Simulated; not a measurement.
# Sb8Li4Zn2, RPBE: a self-consistent calculation at fixed positions

Program: an electronic-structure code (development build), plane waves with its own PAW datasets. The cell is a known structure type with other elements put in, at an estimated volume. It was generated, and needn't be a real material.

## Input

Lengths are in Å, energies in eV and positions fractional. Keys for the starting density, mixing and convergence are left out.

```yaml
crystal:
  lattice:
    - [0.0, 5.207584, 5.207584]
    - [5.207584, 0.0, 5.207584]
    - [5.207584, 5.207584, 0.0]
  atoms:
    - { symbol: Sb, position: [0.25286, 0.25286, 0.25286] }
    - { symbol: Sb, position: [0.25858, 0.74714, 0.74714] }
    - { symbol: Sb, position: [0.25286, 0.25286, 0.74142] }
    - { symbol: Sb, position: [0.74714, 0.25858, 0.74714] }
    - { symbol: Sb, position: [0.74142, 0.25286, 0.25286] }
    - { symbol: Sb, position: [0.74714, 0.74714, 0.74714] }
    - { symbol: Sb, position: [0.25286, 0.74142, 0.25286] }
    - { symbol: Sb, position: [0.74714, 0.74714, 0.25858] }
    - { symbol: Li, position: [0.5, 0.5, 0.5] }
    - { symbol: Li, position: [0.0, 0.5, 0.5] }
    - { symbol: Li, position: [0.5, 0.5, 0.0] }
    - { symbol: Li, position: [0.5, 0.0, 0.5] }
    - { symbol: Zn, position: [0.125, 0.125, 0.125] }
    - { symbol: Zn, position: [0.875, 0.875, 0.875] }
kpoints:
  mp_grid: { grid: [3, 3, 3], shift: [0.0, 0.0, 0.0] }
magnetization:
  spin_polarized: false
scf:
  occupations: { method: gaussian, width: 0.0196 }
  lower_state_search: "off"
hamiltonian:
  pseudopotentials: { kind: paw }
  xc: rpbe
basis:
  ecutwfc: 420
```

## Result

- Free energy: -59408.6772 eV per cell, -4243.4769 eV per atom (its zero depends on the PAW datasets)
- Energy extrapolated to zero smearing: -59408.6748 eV per cell
- Valence electrons: 156
- k-points at the start of the run: 4
- Spin: not polarised

Electrons near each atom are the smooth valence density's integral over a sphere (radii in Å: Sb 1.40, Li 1.40, Zn 1.40). The spheres may overlap, only waves up to 11 Å⁻¹ are summed, and the values aren't ionic charges.

| Atom | Electrons |
|---|---|
| Sb 1 | 13.19 |
| Sb 2 | 13.19 |
| Sb 3 | 13.19 |
| Sb 4 | 13.19 |
| Sb 5 | 13.19 |
| Sb 6 | 13.19 |
| Sb 7 | 13.19 |
| Sb 8 | 13.19 |
| Li 9 | 3.40 |
| Li 10 | 3.40 |
| Li 11 | 3.40 |
| Li 12 | 3.40 |
| Zn 13 | 12.27 |
| Zn 14 | 12.27 |

Long-wave Fourier components of the smooth valence density, as its integral over the cell times exp(-iG·r), in electrons:

| h k l | d, Å | Re | Im |
|---|---|---|---|
| 0 0 1 | 6.013 | 7.36 | 0.00 |
| 0 1 0 | 6.013 | 7.36 | 0.00 |
| 1 0 0 | 6.013 | 7.36 | 0.00 |
| 1 1 1 | 6.013 | -7.36 | 0.00 |
| 0 1 -1 | 3.682 | 18.8 | 0.00 |
| 1 0 -1 | 3.682 | 18.8 | 0.00 |
| 1 1 2 | 3.682 | -18.8 | 0.00 |
| 1 2 1 | 3.682 | -18.8 | 0.00 |
| 1 -1 0 | 3.682 | 18.8 | 0.00 |
| 2 1 1 | 3.682 | -18.8 | 0.00 |
| 0 1 2 | 3.140 | -15.4 | 0.00 |
| 0 2 1 | 3.140 | -15.4 | 0.00 |
| 1 0 2 | 3.140 | -15.4 | 0.00 |
| 1 1 -1 | 3.140 | 15.4 | 0.00 |

This state isn't known to be the ground state.
